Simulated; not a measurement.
# Zr2H2Re2, r2SCAN: a self-consistent calculation at fixed positions

Program: an electronic-structure code (development build), plane waves with its own PAW datasets. The cell is a known structure type with other elements put in, at an estimated volume. It was generated, and needn't be a real material.

## Input

Lengths are in Å, energies in eV and positions fractional. Keys for the starting density, mixing and convergence are left out.

```yaml
crystal:
  lattice:
    - [3.43639449, 0.0, 0.0]
    - [0.0, 3.43639449, 0.0]
    - [0.0, 0.0, 6.64322336]
  atoms:
    - { symbol: Zr, position: [0.0, 0.5, 0.2] }
    - { symbol: Zr, position: [0.5, 0.0, 0.8] }
    - { symbol: H, position: [0.0, 0.0, 0.0] }
    - { symbol: H, position: [0.5, 0.5, 0.0] }
    - { symbol: Re, position: [0.0, 0.5, 0.7] }
    - { symbol: Re, position: [0.5, 0.0, 0.3] }
kpoints:
  mp_grid: { grid: [5, 5, 3], shift: [0.5, 0.5, 0.0] }
magnetization:
  spin_polarized: false
scf:
  occupations: { method: fermi_dirac }
  lower_state_search: "off"
hamiltonian:
  pseudopotentials: { kind: paw }
  xc: r2scan
basis:
  ecutwfc: 500
```

## Result

- Free energy: -30178.9296 eV per cell, -5029.8216 eV per atom (its zero depends on the PAW datasets)
- Energy extrapolated to zero smearing: -30178.8618 eV per cell
- Valence electrons: 56
- k-points at the start of the run: 12
- Spin: not polarised

Electrons near each atom are the smooth valence density's integral over a sphere (radii in Å: Zr 1.40, H 0.66, Re 1.40). The spheres may overlap, only waves up to 11 Å⁻¹ are summed, and the values aren't ionic charges.

| Atom | Electrons |
|---|---|
| Zr 1 | 10.69 |
| Zr 2 | 10.69 |
| H 3 | 0.65 |
| H 4 | 0.65 |
| Re 5 | 13.90 |
| Re 6 | 13.90 |

Long-wave Fourier components of the smooth valence density, as its integral over the cell times exp(-iG·r), in electrons:

| h k l | d, Å | Re | Im |
|---|---|---|---|
| 0 0 1 | 6.643 | -0.02 | 0.00 |
| 0 0 2 | 3.322 | -24.4 | 0.00 |
| 0 1 1 | 3.052 | 0.00 | -4.48 |
| 0 1 -1 | 3.052 | 0.00 | 4.48 |
| 1 0 1 | 3.052 | 0.00 | 4.48 |
| 1 0 -1 | 3.052 | 0.00 | -4.48 |
| 1 1 0 | 2.430 | -20.2 | 0.00 |
| 1 -1 0 | 2.430 | -20.2 | 0.00 |
| 0 1 2 | 2.388 | 0.00 | 12.4 |
| 0 1 -2 | 2.388 | 0.00 | -12.4 |
| 1 0 2 | 2.388 | 0.00 | -12.4 |
| 1 0 -2 | 2.388 | 0.00 | 12.4 |
| 1 1 1 | 2.282 | 1.98 | 0.00 |
| 1 1 -1 | 2.282 | 1.98 | 0.00 |

This state isn't known to be the ground state.
